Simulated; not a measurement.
# Cr2Li2O8Cu, a composed functional: a self-consistent calculation at fixed positions

Program: an electronic-structure code (development build), plane waves with its own PAW datasets. The cell is a known structure type with other elements put in, then strained and with its atoms displaced. It was generated, and needn't be a real material.

## Input

Lengths are in Å, energies in eV and positions fractional. Keys for the starting density, mixing and convergence are left out.

```yaml
crystal:
  lattice:
    - [4.94808, 0.036031, 0.001812]
    - [-2.39032, 4.975391, -0.039964]
    - [0.170154, 2.117138, 5.39244]
  atoms:
    - { symbol: Cr, position: [0.206296, 0.485732, 0.680824] }
    - { symbol: Cr, position: [0.735109, 0.484801, 0.366975] }
    - { symbol: Li, position: [0.012689, 0.062121, 0.251149] }
    - { symbol: Li, position: [0.975083, 0.933876, 0.76619] }
    - { symbol: O, position: [0.964026, 0.248502, 0.909944] }
    - { symbol: O, position: [0.010855, 0.761835, 0.079461] }
    - { symbol: O, position: [0.49489, 0.750685, 0.846478] }
    - { symbol: O, position: [0.469096, 0.239082, 0.219865] }
    - { symbol: O, position: [0.523827, 0.70958, 0.318339] }
    - { symbol: O, position: [0.429683, 0.275724, 0.679951] }
    - { symbol: O, position: [0.052251, 0.768448, 0.557335] }
    - { symbol: O, position: [0.938021, 0.284463, 0.419986] }
    - { symbol: Cu, position: [0.478874, 0.009436, 0.99737] }
kpoints:
  mp_grid: { grid: [4, 4, 4], shift: [0.0, 0.0, 0.5] }
magnetization:
  spin_polarized: false
scf:
  occupations: { method: fermi_dirac, width: 0.0873 }
  lower_state_search: "off"
hamiltonian:
  pseudopotentials: { kind: paw }
  xc: { exchange: r2scan, correlation: pbesol }
basis:
  ecutwfc: 500
```

## Result

- Free energy: -18375.2155 eV per cell, -1413.4781 eV per atom (its zero depends on the PAW datasets)
- Energy extrapolated to zero smearing: -18375.1471 eV per cell
- Valence electrons: 101
- k-points at the start of the run: 32
- Spin: not polarised

Electrons near each atom are the smooth valence density's integral over a sphere (radii in Å: Cr 1.40, Li 1.40, O 0.95, Cu 1.40). The spheres may overlap, only waves up to 11 Å⁻¹ are summed, and the values aren't ionic charges.

| Atom | Electrons |
|---|---|
| Cr 1 | 14.85 |
| Cr 2 | 14.62 |
| Li 3 | 3.53 |
| Li 4 | 3.91 |
| O 5 | 5.85 |
| O 6 | 5.64 |
| O 7 | 5.51 |
| O 8 | 5.55 |
| O 9 | 5.60 |
| O 10 | 5.67 |
| O 11 | 5.58 |
| O 12 | 5.64 |
| Cu 13 | 18.69 |

Long-wave Fourier components of the smooth valence density, as its integral over the cell times exp(-iG·r), in electrons:

| h k l | d, Å | Re | Im |
|---|---|---|---|
| 0 0 1 | 5.409 | 3.39 | 0.86 |
| 0 1 0 | 4.662 | -3.63 | -2.81 |
| 0 1 1 | 4.394 | 29.4 | 1.34 |
| 1 0 0 | 4.393 | -10.0 | -3.21 |
| 1 -1 0 | 4.345 | -13.4 | -3.70 |
| 1 0 1 | 3.782 | 3.06 | -0.18 |
| 1 -1 -1 | 3.655 | 4.17 | 3.47 |
| 1 -1 1 | 3.171 | -29.3 | 0.39 |
| 1 0 -1 | 3.130 | -31.5 | -7.03 |
| 0 1 -1 | 3.035 | 26.5 | 2.52 |
| 0 1 2 | 2.818 | 20.1 | 0.80 |
| 1 1 1 | 2.748 | -28.7 | -4.04 |
| 0 0 2 | 2.704 | 2.49 | 6.08 |
| 1 -2 -1 | 2.676 | -24.2 | -3.08 |

This state isn't known to be the ground state.
